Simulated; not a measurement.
# Bi4Yb8, PBE: a self-consistent calculation at fixed positions

Program: an electronic-structure code (development build), plane waves with its own PAW datasets. The cell is a known structure type with other elements put in, then strained and with its atoms displaced. It was generated, and needn't be a real material.

## Input

Lengths are in Å, energies in eV and positions fractional. Keys for the starting density, mixing and convergence are left out.

```yaml
crystal:
  lattice:
    - [8.171626, 0.008308, -0.007033]
    - [0.005294, 5.176952, 0.015939]
    - [-0.008385, 0.029822, 9.723914]
  atoms:
    - { symbol: Bi, position: [0.27085, 0.227553, 0.37963] }
    - { symbol: Bi, position: [0.240279, 0.739657, 0.893646] }
    - { symbol: Bi, position: [0.73259, 0.275494, 0.125734] }
    - { symbol: Bi, position: [0.758923, 0.756809, 0.5876] }
    - { symbol: Yb, position: [0.028648, 0.258302, 0.66573] }
    - { symbol: Yb, position: [0.459944, 0.747529, 0.178511] }
    - { symbol: Yb, position: [0.534275, 0.235561, 0.795674] }
    - { symbol: Yb, position: [0.985119, 0.747141, 0.32727] }
    - { symbol: Yb, position: [0.143128, 0.257375, 0.070919] }
    - { symbol: Yb, position: [0.350502, 0.727185, 0.569578] }
    - { symbol: Yb, position: [0.651806, 0.213714, 0.443251] }
    - { symbol: Yb, position: [0.848926, 0.748336, 0.926133] }
kpoints:
  mp_grid: { grid: [3, 4, 2], shift: [0.5, 0.0, 0.5] }
magnetization:
  spin_polarized: false
scf:
  occupations: { method: fermi_dirac }
  lower_state_search: "off"
hamiltonian:
  pseudopotentials: { kind: paw }
  xc: pbe
basis:
  ecutwfc: 420
```

## Result

- Free energy: -159952.7103 eV per cell, -13329.3925 eV per atom (its zero depends on the PAW datasets)
- Energy extrapolated to zero smearing: -159952.3773 eV per cell
- Valence electrons: 252
- k-points at the start of the run: 12
- Spin: not polarised

Electrons near each atom are the smooth valence density's integral over a sphere (radii in Å: Bi 1.40, Yb 1.40). The spheres may overlap, only waves up to 11 Å⁻¹ are summed, and the values aren't ionic charges.

| Atom | Electrons |
|---|---|
| Bi 1 | 12.97 |
| Bi 2 | 12.96 |
| Bi 3 | 12.93 |
| Bi 4 | 13.01 |
| Yb 5 | 21.95 |
| Yb 6 | 21.96 |
| Yb 7 | 21.95 |
| Yb 8 | 21.96 |
| Yb 9 | 22.02 |
| Yb 10 | 22.02 |
| Yb 11 | 22.09 |
| Yb 12 | 21.99 |

Long-wave Fourier components of the smooth valence density, as its integral over the cell times exp(-iG·r), in electrons:

| h k l | d, Å | Re | Im |
|---|---|---|---|
| 0 0 1 | 9.724 | -8.18 | -0.64 |
| 1 0 0 | 8.172 | -0.11 | -1.82 |
| 1 0 -1 | 6.261 | 15.3 | -2.76 |
| 1 0 1 | 6.251 | 6.91 | -3.30 |
| 0 1 0 | 5.177 | 0.15 | 0.63 |
| 0 0 2 | 4.862 | 10.8 | -6.73 |
| 0 1 1 | 4.581 | 5.81 | 2.43 |
| 0 1 -1 | 4.558 | -15.8 | 4.54 |
| 1 1 0 | 4.377 | -0.69 | 8.01 |
| 1 -1 0 | 4.369 | -8.15 | 1.89 |
| 1 0 -2 | 4.181 | 22.3 | -1.03 |
| 1 0 2 | 4.175 | -9.99 | 8.36 |
| 2 0 0 | 4.086 | 7.14 | -1.93 |
| 1 1 1 | 3.998 | -21.7 | -8.83 |

This state isn't known to be the ground state.
